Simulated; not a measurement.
# GdSn3, r2SCAN: a self-consistent calculation at fixed positions

Program: an electronic-structure code (development build), plane waves with its own PAW datasets. The cell is a known structure type with other elements put in, at an estimated volume. It was generated, and needn't be a real material.

## Input

Lengths are in Å, energies in eV and positions fractional. Keys for the starting density, mixing and convergence are left out.

```yaml
crystal:
  lattice:
    - [4.736365, 0.0, 0.0]
    - [0.0, 4.736365, 0.0]
    - [0.0, 0.0, 4.736365]
  atoms:
    - { symbol: Gd, position: [0.0, 0.0, 0.0] }
    - { symbol: Sn, position: [0.0, 0.5, 0.5] }
    - { symbol: Sn, position: [0.5, 0.0, 0.5] }
    - { symbol: Sn, position: [0.5, 0.5, 0.0] }
kpoints:
  mp_grid: { grid: [4, 4, 4], shift: [0.5, 0.5, 0.5] }
magnetization:
  spin_polarized: false
scf:
  occupations: { method: fermi_dirac, width: 0.0424 }
  lower_state_search: "off"
hamiltonian:
  pseudopotentials: { kind: paw }
  xc: r2scan
basis:
  ecutwfc: 500
```

## Result

- Free energy: -27455.1566 eV per cell, -6863.7891 eV per atom (its zero depends on the PAW datasets)
- Energy extrapolated to zero smearing: -27455.1003 eV per cell
- Valence electrons: 60
- k-points at the start of the run: 4
- Spin: not polarised

Electrons near each atom are the smooth valence density's integral over a sphere (radii in Å: Gd 1.40, Sn 1.40). The spheres may overlap, only waves up to 11 Å⁻¹ are summed, and the values aren't ionic charges.

| Atom | Electrons |
|---|---|
| Gd 1 | 15.82 |
| Sn 2 | 12.21 |
| Sn 3 | 12.21 |
| Sn 4 | 12.21 |

Long-wave Fourier components of the smooth valence density, as its integral over the cell times exp(-iG·r), in electrons:

| h k l | d, Å | Re | Im |
|---|---|---|---|
| 0 0 1 | 4.736 | 3.07 | 0.00 |
| 0 1 0 | 4.736 | 3.07 | 0.00 |
| 1 0 0 | 4.736 | 3.07 | 0.00 |
| 0 1 1 | 3.349 | 2.46 | 0.00 |
| 0 1 -1 | 3.349 | 2.46 | 0.00 |
| 1 0 1 | 3.349 | 2.46 | 0.00 |
| 1 0 -1 | 3.349 | 2.46 | 0.00 |
| 1 1 0 | 3.349 | 2.46 | 0.00 |
| 1 -1 0 | 3.349 | 2.46 | 0.00 |
| 1 1 1 | 2.735 | 32.0 | 0.00 |
| 1 1 -1 | 2.735 | 32.0 | 0.00 |
| 1 -1 1 | 2.735 | 32.0 | 0.00 |
| 1 -1 -1 | 2.735 | 32.0 | 0.00 |
| 0 0 2 | 2.368 | 27.5 | 0.00 |

A later search on this cell and these settings reached a state 282 meV per atom lower, so the state above isn't the ground state.
